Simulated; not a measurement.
# Ge4Tb2Pd4, r2SCAN: a self-consistent calculation at fixed positions

Program: an electronic-structure code (development build), plane waves with its own PAW datasets. The cell is a known structure type with other elements put in, at an estimated volume. It was generated, and needn't be a real material.

## Input

Lengths are in Å, energies in eV and positions fractional. Keys for the starting density, mixing and convergence are left out.

```yaml
crystal:
  lattice:
    - [0.0, 4.18203491, 0.0]
    - [8.36406983, 0.0, 0.0]
    - [2.09101746, 2.09101746, -4.97073243]
  atoms:
    - { symbol: Ge, position: [0.3765, 0.18825, 0.247] }
    - { symbol: Ge, position: [0.3765, 0.68825, 0.247] }
    - { symbol: Ge, position: [0.6235, 0.31175, 0.753] }
    - { symbol: Ge, position: [0.6235, 0.81175, 0.753] }
    - { symbol: Tb, position: [0.0, 0.0, 0.0], spin: 6.0 }
    - { symbol: Tb, position: [0.0, 0.5, 0.0], spin: -6.0 }
    - { symbol: Pd, position: [0.75, 0.125, 0.5], spin: 1.0 }
    - { symbol: Pd, position: [0.75, 0.625, 0.5], spin: -1.0 }
    - { symbol: Pd, position: [0.25, 0.375, 0.5], spin: 1.0 }
    - { symbol: Pd, position: [0.25, 0.875, 0.5], spin: -1.0 }
kpoints:
  mp_grid: { grid: [5, 3, 4], shift: [0.5, 0.0, 0.5] }
magnetization:
  spin_polarized: true
scf:
  occupations: { method: fermi_dirac }
hamiltonian:
  pseudopotentials: { kind: paw }
  xc: r2scan
basis:
  ecutwfc: 500
```

## Result

- Free energy: -65076.5525 eV per cell, -6507.6553 eV per atom (its zero depends on the PAW datasets)
- Energy extrapolated to zero smearing: -65076.4598 eV per cell
- Valence electrons: 166
- k-points at the start of the run: 30
- Spin: collinear
- Total spin moment of the cell: about 0.0 μB

Electrons near each atom are the smooth valence density's integral over a sphere (radii in Å: Ge 1.40, Tb 1.40, Pd 1.40). The spheres may overlap, only waves up to 11 Å⁻¹ are summed, and the values aren't ionic charges. The spin moments are the program's own, from other spheres that don't overlap.

| Atom | Electrons | Spin moment, μB |
|---|---|---|
| Ge 1 | 13.45 | 0.00 |
| Ge 2 | 13.45 | 0.00 |
| Ge 3 | 13.45 | 0.00 |
| Ge 4 | 13.45 | 0.00 |
| Tb 5 | 16.67 | 6.02 |
| Tb 6 | 16.67 | -6.02 |
| Pd 7 | 17.72 | 0.01 |
| Pd 8 | 17.72 | -0.01 |
| Pd 9 | 17.72 | -0.01 |
| Pd 10 | 17.72 | 0.01 |

Long-wave Fourier components of the smooth valence density, as its integral over the cell times exp(-iG·r), in electrons:

| h k l | d, Å | Re | Im |
|---|---|---|---|
| 0 0 1 | 4.971 | -29.4 | 0.00 |
| 0 2 1 | 3.855 | -4.26 | 0.00 |
| 0 2 0 | 3.855 | -4.26 | 0.00 |
| 1 0 0 | 3.855 | -4.25 | 0.00 |
| 1 0 1 | 3.855 | -4.25 | 0.00 |
| 1 2 1 | 2.957 | 14.8 | 0.00 |
| 1 -2 0 | 2.957 | 14.8 | 0.00 |
| 0 2 2 | 2.597 | 44.6 | 0.00 |
| 0 2 -1 | 2.597 | 44.6 | 0.00 |
| 1 0 2 | 2.597 | 44.6 | 0.00 |
| 1 0 -1 | 2.597 | 44.6 | 0.00 |
| 1 2 2 | 2.541 | 60.6 | 0.00 |
| 1 -2 -1 | 2.541 | 60.6 | 0.00 |
| 1 2 0 | 2.541 | 60.6 | 0.00 |

This state isn't known to be the ground state. An open f shell has many self-consistent states, and a run often ends in a higher one.
